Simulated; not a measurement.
# Lu4Se8Na4, PBE: a self-consistent calculation at fixed positions

Program: an electronic-structure code (development build), plane waves with its own PAW datasets. The cell is a known structure type with other elements put in, then strained and with its atoms displaced. It was generated, and needn't be a real material.

## Input

Lengths are in Å, energies in eV and positions fractional. Keys for the starting density, mixing and convergence are left out.

```yaml
crystal:
  lattice:
    - [7.134064, 0.099606, -0.150124]
    - [0.119311, 8.807124, -0.097189]
    - [-1.941826, -0.100465, 6.378249]
  atoms:
    - { symbol: Lu, position: [0.226832, 0.621984, 0.032181] }
    - { symbol: Lu, position: [0.780371, 0.12763, 0.492948] }
    - { symbol: Lu, position: [0.776728, 0.37816, 0.987769] }
    - { symbol: Lu, position: [0.202078, 0.890645, 0.517599] }
    - { symbol: Se, position: [0.414055, 0.822543, 0.257603] }
    - { symbol: Se, position: [0.576075, 0.320691, 0.239716] }
    - { symbol: Se, position: [0.597192, 0.189088, 0.762647] }
    - { symbol: Se, position: [0.396271, 0.686005, 0.748926] }
    - { symbol: Na, position: [0.268971, 0.360517, 0.499515] }
    - { symbol: Na, position: [0.711888, 0.876626, 0.02065] }
    - { symbol: Na, position: [0.710748, 0.631322, 0.48463] }
    - { symbol: Na, position: [0.263031, 0.161431, 0.99018] }
    - { symbol: Se, position: [0.972015, 0.582559, 0.224101] }
    - { symbol: Se, position: [0.030681, 0.073591, 0.284173] }
    - { symbol: Se, position: [0.012569, 0.425558, 0.795782] }
    - { symbol: Se, position: [0.002311, 0.925719, 0.728638] }
kpoints:
  mp_grid: { grid: [3, 2, 3], shift: [0.0, 0.0, 0.5] }
magnetization:
  spin_polarized: false
scf:
  occupations: { method: fermi_dirac }
  lower_state_search: "off"
hamiltonian:
  pseudopotentials: { kind: paw }
  xc: pbe
basis:
  ecutwfc: 420
```

## Result

- Free energy: -108644.5069 eV per cell, -6790.2817 eV per atom (its zero depends on the PAW datasets)
- Energy extrapolated to zero smearing: -108644.5068 eV per cell
- Valence electrons: 264
- k-points at the start of the run: 10
- Spin: not polarised

Electrons near each atom are the smooth valence density's integral over a sphere (radii in Å: Lu 1.40, Se 1.40, Na 1.40). The spheres may overlap, only waves up to 11 Å⁻¹ are summed, and the values aren't ionic charges.

| Atom | Electrons |
|---|---|
| Lu 1 | 23.14 |
| Lu 2 | 23.07 |
| Lu 3 | 23.28 |
| Lu 4 | 23.40 |
| Se 5 | 15.27 |
| Se 6 | 15.26 |
| Se 7 | 15.37 |
| Se 8 | 15.23 |
| Na 9 | 8.23 |
| Na 10 | 8.22 |
| Na 11 | 8.26 |
| Na 12 | 8.27 |
| Se 13 | 15.27 |
| Se 14 | 15.36 |
| Se 15 | 15.32 |
| Se 16 | 15.39 |

Long-wave Fourier components of the smooth valence density, as its integral over the cell times exp(-iG·r), in electrons:

| h k l | d, Å | Re | Im |
|---|---|---|---|
| 0 1 0 | 8.803 | 0.26 | -2.91 |
| 1 0 0 | 6.780 | 21.4 | -2.82 |
| 0 0 1 | 6.335 | 2.31 | -2.84 |
| 1 0 -1 | 5.573 | -3.43 | -0.86 |
| 1 1 0 | 5.423 | 63.2 | -2.59 |
| 1 -1 0 | 5.322 | -55.5 | -4.28 |
| 0 1 -1 | 5.196 | -56.2 | -4.93 |
| 0 1 1 | 5.089 | -47.5 | 0.84 |
| 1 1 -1 | 4.786 | -14.1 | -2.33 |
| 1 -1 -1 | 4.635 | -15.5 | 6.15 |
| 0 2 0 | 4.402 | -5.17 | 1.69 |
| 1 0 1 | 4.044 | -2.59 | 4.08 |
| 1 2 0 | 3.725 | 58.7 | -1.79 |
| 1 -1 1 | 3.678 | -33.4 | -0.94 |

This state isn't known to be the ground state.
